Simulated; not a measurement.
# HY5, r2SCAN: a self-consistent calculation at fixed positions

Program: an electronic-structure code (development build), plane waves with its own PAW datasets. The system is an isolated atom, molecule or cluster in a periodic box.

## Input

Lengths are in Å, energies in eV and positions fractional. Keys for the starting density, mixing and convergence are left out.

```yaml
crystal:
  lattice:
    - [14.03597, 0.0, 0.0]
    - [0.0, 16.02175, 0.0]
    - [0.0, 0.0, 15.364198]
  atoms:
    - { symbol: H, position: [0.494935844, 0.558925467, 0.526586985] }
    - { symbol: "Y", position: [0.571942507, 0.624759786, 0.638979592] }
    - { symbol: "Y", position: [0.395183882, 0.653796314, 0.461128537] }
    - { symbol: "Y", position: [0.412721877, 0.449155187, 0.574076983] }
    - { symbol: "Y", position: [0.604816118, 0.517743837, 0.424862968] }
    - { symbol: "Y", position: [0.443019563, 0.346203686, 0.361020408] }
kpoints:
  mp_grid: { grid: [1, 1, 1], shift: [0.0, 0.0, 0.0] }
magnetization:
  spin_polarized: false
scf:
  occupations: { method: fermi_dirac, width: 0.07 }
  lower_state_search: "off"
hamiltonian:
  pseudopotentials: { kind: paw }
  xc: r2scan
basis:
  ecutwfc: 500
```

## Result

- Free energy: -19301.6499 eV per cell, -3216.9417 eV per atom (its zero depends on the PAW datasets)
- Energy extrapolated to zero smearing: -19301.5152 eV per cell
- Valence electrons: 56
- k-points at the start of the run: 1
- Spin: not polarised

Electrons near each atom are the smooth valence density's integral over a sphere (radii in Å: H 0.66, Y 1.40). The spheres may overlap, only waves up to 11 Å⁻¹ are summed, and the values aren't ionic charges.

| Atom | Electrons |
|---|---|
| H 1 | 0.67 |
| Y 2 | 8.66 |
| Y 3 | 8.67 |
| Y 4 | 8.70 |
| Y 5 | 8.69 |
| Y 6 | 8.64 |

Long-wave Fourier components of the smooth valence density, as its integral over the cell times exp(-iG·r), in electrons:

| h k l | d, Å | Re | Im |
|---|---|---|---|
| 0 1 0 | 16.022 | -41.2 | 5.68 |
| 0 0 1 | 15.364 | -43.8 | -2.42 |
| 1 0 0 | 14.036 | -45.9 | -4.54 |
| 0 1 1 | 11.089 | 24.7 | -5.44 |
| 0 1 -1 | 11.089 | 40.7 | -6.26 |
| 1 1 0 | 10.558 | 30.5 | -2.43 |
| 1 -1 0 | 10.558 | 36.8 | 5.15 |
| 1 0 1 | 10.363 | 33.2 | 6.49 |
| 1 0 -1 | 10.363 | 38.0 | 2.76 |
| 1 1 1 | 8.701 | -18.3 | 0.69 |
| 1 1 -1 | 8.701 | -32.8 | 4.10 |
| 1 -1 1 | 8.701 | -35.2 | -4.42 |
| 1 -1 -1 | 8.701 | -20.1 | -7.28 |
| 0 2 0 | 8.011 | 11.3 | -6.67 |

This state isn't known to be the ground state.
